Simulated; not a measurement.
# Y4F12, r2SCAN: a self-consistent calculation at fixed positions

Program: an electronic-structure code (development build), plane waves with its own PAW datasets. The cell matches entry 9017377 of the Crystallography Open Database, at 1.011 times its volume per atom.

## Input

Lengths are in Å, energies in eV and positions fractional. Keys for the starting density, mixing and convergence are left out.

```yaml
crystal:
  lattice:
    - [6.377684, 0.0, 0.0]
    - [0.0, 6.880374, 0.0]
    - [0.0, 0.0, 4.411891]
  atoms:
    - { symbol: "Y", position: [0.3673, 0.25, 0.0591] }
    - { symbol: "Y", position: [0.1327, 0.75, 0.5591] }
    - { symbol: "Y", position: [0.8673, 0.25, 0.4409] }
    - { symbol: "Y", position: [0.6327, 0.75, 0.9409] }
    - { symbol: F, position: [0.5227, 0.25, 0.591] }
    - { symbol: F, position: [0.9773, 0.75, 0.091] }
    - { symbol: F, position: [0.0227, 0.25, 0.909] }
    - { symbol: F, position: [0.4773, 0.75, 0.409] }
    - { symbol: F, position: [0.1652, 0.0643, 0.3755] }
    - { symbol: F, position: [0.3348, 0.9357, 0.8755] }
    - { symbol: F, position: [0.6652, 0.4357, 0.1245] }
    - { symbol: F, position: [0.8348, 0.5643, 0.6245] }
    - { symbol: F, position: [0.8348, 0.9357, 0.6245] }
    - { symbol: F, position: [0.6652, 0.0643, 0.1245] }
    - { symbol: F, position: [0.3348, 0.5643, 0.8755] }
    - { symbol: F, position: [0.1652, 0.4357, 0.3755] }
kpoints:
  mp_grid: { grid: [3, 3, 4], shift: [0.5, 0.0, 0.5] }
magnetization:
  spin_polarized: false
scf:
  occupations: { method: fermi_dirac, width: 0.0249 }
  lower_state_search: "off"
hamiltonian:
  pseudopotentials: { kind: paw }
  xc: r2scan
basis:
  ecutwfc: 500
```

## Result

- Free energy: -25193.0202 eV per cell, -1574.5638 eV per atom (its zero depends on the PAW datasets)
- Energy extrapolated to zero smearing: -25193.0202 eV per cell
- Valence electrons: 128
- k-points at the start of the run: 8
- Spin: not polarised

Electrons near each atom are the smooth valence density's integral over a sphere (radii in Å: Y 1.40, F 0.96). The spheres may overlap, only waves up to 11 Å⁻¹ are summed, and the values aren't ionic charges.

| Atom | Electrons |
|---|---|
| Y 1 | 8.79 |
| Y 2 | 8.79 |
| Y 3 | 8.79 |
| Y 4 | 8.79 |
| F 5 | 6.77 |
| F 6 | 6.77 |
| F 7 | 6.77 |
| F 8 | 6.77 |
| F 9 | 6.79 |
| F 10 | 6.79 |
| F 11 | 6.79 |
| F 12 | 6.79 |
| F 13 | 6.79 |
| F 14 | 6.79 |
| F 15 | 6.79 |
| F 16 | 6.79 |

Long-wave Fourier components of the smooth valence density, as its integral over the cell times exp(-iG·r), in electrons:

| h k l | d, Å | Re | Im |
|---|---|---|---|
| 0 1 1 | 3.714 | -9.55 | 0.00 |
| 0 1 -1 | 3.714 | 9.55 | 0.00 |
| 1 0 1 | 3.628 | -12.9 | 0.00 |
| 1 0 -1 | 3.628 | -12.9 | 0.00 |
| 0 2 0 | 3.440 | -14.7 | 0.00 |
| 1 1 1 | 3.209 | -7.15 | 0.00 |
| 1 1 -1 | 3.209 | -7.15 | 0.00 |
| 1 -1 1 | 3.209 | 7.15 | 0.00 |
| 1 -1 -1 | 3.209 | 7.15 | 0.00 |
| 2 0 0 | 3.189 | -2.23 | 0.00 |
| 2 1 0 | 2.893 | -1.21 | 0.00 |
| 2 -1 0 | 2.893 | 1.21 | 0.00 |
| 2 0 1 | 2.584 | -15.6 | 0.00 |
| 2 0 -1 | 2.584 | 15.6 | 0.00 |

This state isn't known to be the ground state.
